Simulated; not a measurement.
# Tl2, a composed functional: a self-consistent calculation at fixed positions

Program: an electronic-structure code (development build), plane waves with its own PAW datasets. The cell is a known structure type with other elements put in, at an estimated volume. It was generated, and needn't be a real material.

## Input

Lengths are in Å, energies in eV and positions fractional. Keys for the starting density, mixing and convergence are left out.

```yaml
crystal:
  lattice:
    - [3.394947, 0.0, 0.0]
    - [-1.697474, 2.940112, 0.0]
    - [0.0, 0.0, 5.453378]
  atoms:
    - { symbol: Tl, position: [0.3333, 0.6667, 0.25] }
    - { symbol: Tl, position: [0.6666, 0.3333, 0.75] }
kpoints:
  mp_grid: { grid: [4, 4, 2], shift: [0, 0, 0] }
magnetization:
  spin_polarized: false
scf:
  occupations: { method: fermi_dirac }
hamiltonian:
  pseudopotentials: { kind: paw }
  xc:
    exchange: hjs_pbesol
    correlation: pbesol
    exx: { coeff: 0.251, omega: 0.183 }
basis:
  ecutwfc: 420
```

## Result

The hybrid ran on the mesh above. Its free energy and density were then corrected to a 6×6×4 mesh, by adding the change that a PBEsol run showed between the two meshes.

- Free energy: -22674.8425 eV per cell, -11337.4213 eV per atom (its zero depends on the PAW datasets)
- Valence electrons: 26
- k-points at the start of the run: 14
- Spin: not polarised

Electrons near each atom are the smooth valence density's integral over a sphere (radii in Å: Tl 1.40). The spheres may overlap, only waves up to 11 Å⁻¹ are summed, and the values aren't ionic charges.

| Atom | Electrons |
|---|---|
| Tl 1 | 11.27 |
| Tl 2 | 11.27 |

Long-wave Fourier components of the smooth valence density, as its integral over the cell times exp(-iG·r), in electrons:

| h k l | d, Å | Re | Im |
|---|---|---|---|
| 0 1 0 | 2.940 | -6.75 | 0.00 |
| 1 0 0 | 2.940 | -6.75 | 0.00 |
| 1 -1 0 | 2.940 | -6.75 | 0.00 |
| 0 0 2 | 2.727 | -12.3 | 0.00 |
| 0 1 1 | 2.588 | 9.99 | 0.00 |
| 0 1 -1 | 2.588 | -9.99 | 0.00 |
| 1 0 1 | 2.588 | -10.0 | 0.00 |
| 1 0 -1 | 2.588 | 10.0 | 0.00 |
| 1 -1 1 | 2.588 | 10.0 | 0.00 |
| 1 -1 -1 | 2.588 | -10.0 | 0.00 |
| 0 1 2 | 1.999 | 3.82 | 0.00 |
| 0 1 -2 | 1.999 | 3.82 | 0.00 |
| 1 0 2 | 1.999 | 3.83 | 0.00 |
| 1 0 -2 | 1.999 | 3.83 | 0.00 |

This state isn't known to be the ground state.
